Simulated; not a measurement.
# PrHg, PBE: a self-consistent calculation at fixed positions

Program: an electronic-structure code (development build), plane waves with its own PAW datasets. The cell is a known structure type with other elements put in, then strained and with its atoms displaced. It was generated, and needn't be a real material.

## Input

Lengths are in Å, energies in eV and positions fractional. Keys for the starting density, mixing and convergence are left out.

```yaml
crystal:
  lattice:
    - [3.816701, -0.022767, -0.016928]
    - [-0.022767, 3.822096, -0.010591]
    - [-0.016928, -0.010591, 3.741937]
  atoms:
    - { symbol: Pr, position: [0.554961, 0.443156, 0.462554] }
    - { symbol: Hg, position: [0.010152, 0.077207, 0.975316] }
kpoints:
  mp_grid: { grid: [5, 5, 5], shift: [0.5, 0.0, 0.5] }
magnetization:
  spin_polarized: false
scf:
  occupations: { method: fermi_dirac }
  lower_state_search: "off"
hamiltonian:
  pseudopotentials: { kind: paw }
  xc: pbe
basis:
  ecutwfc: 420
```

## Result

- Free energy: -20747.9470 eV per cell, -10373.9735 eV per atom (its zero depends on the PAW datasets)
- Energy extrapolated to zero smearing: -20747.7095 eV per cell
- Valence electrons: 33
- k-points at the start of the run: 63
- Spin: not polarised

Electrons near each atom are the smooth valence density's integral over a sphere (radii in Å: Pr 1.40, Hg 1.40). The spheres may overlap, only waves up to 11 Å⁻¹ are summed, and the values aren't ionic charges.

| Atom | Electrons |
|---|---|
| Pr 1 | 10.46 |
| Hg 2 | 18.74 |

Long-wave Fourier components of the smooth valence density, as its integral over the cell times exp(-iG·r), in electrons:

| h k l | d, Å | Re | Im |
|---|---|---|---|
| 0 1 0 | 3.822 | 6.15 | -9.55 |
| 1 0 0 | 3.816 | 7.78 | 1.59 |
| 0 0 1 | 3.742 | 7.38 | 0.56 |
| 1 -1 0 | 2.717 | 14.0 | 1.57 |
| 1 1 0 | 2.684 | 14.3 | -5.81 |
| 1 0 -1 | 2.684 | 14.9 | -5.02 |
| 0 1 -1 | 2.681 | 13.6 | -6.14 |
| 0 1 1 | 2.666 | 14.4 | -1.03 |
| 1 0 1 | 2.660 | 15.7 | 0.50 |
| 1 -1 -1 | 2.201 | 6.58 | 4.97 |
| 1 -1 1 | 2.196 | 4.48 | 6.27 |
| 1 1 -1 | 2.192 | 3.55 | -4.98 |
| 1 1 1 | 2.171 | 4.95 | -4.10 |
| 0 2 0 | 1.911 | 5.56 | -4.50 |

This state isn't known to be the ground state.
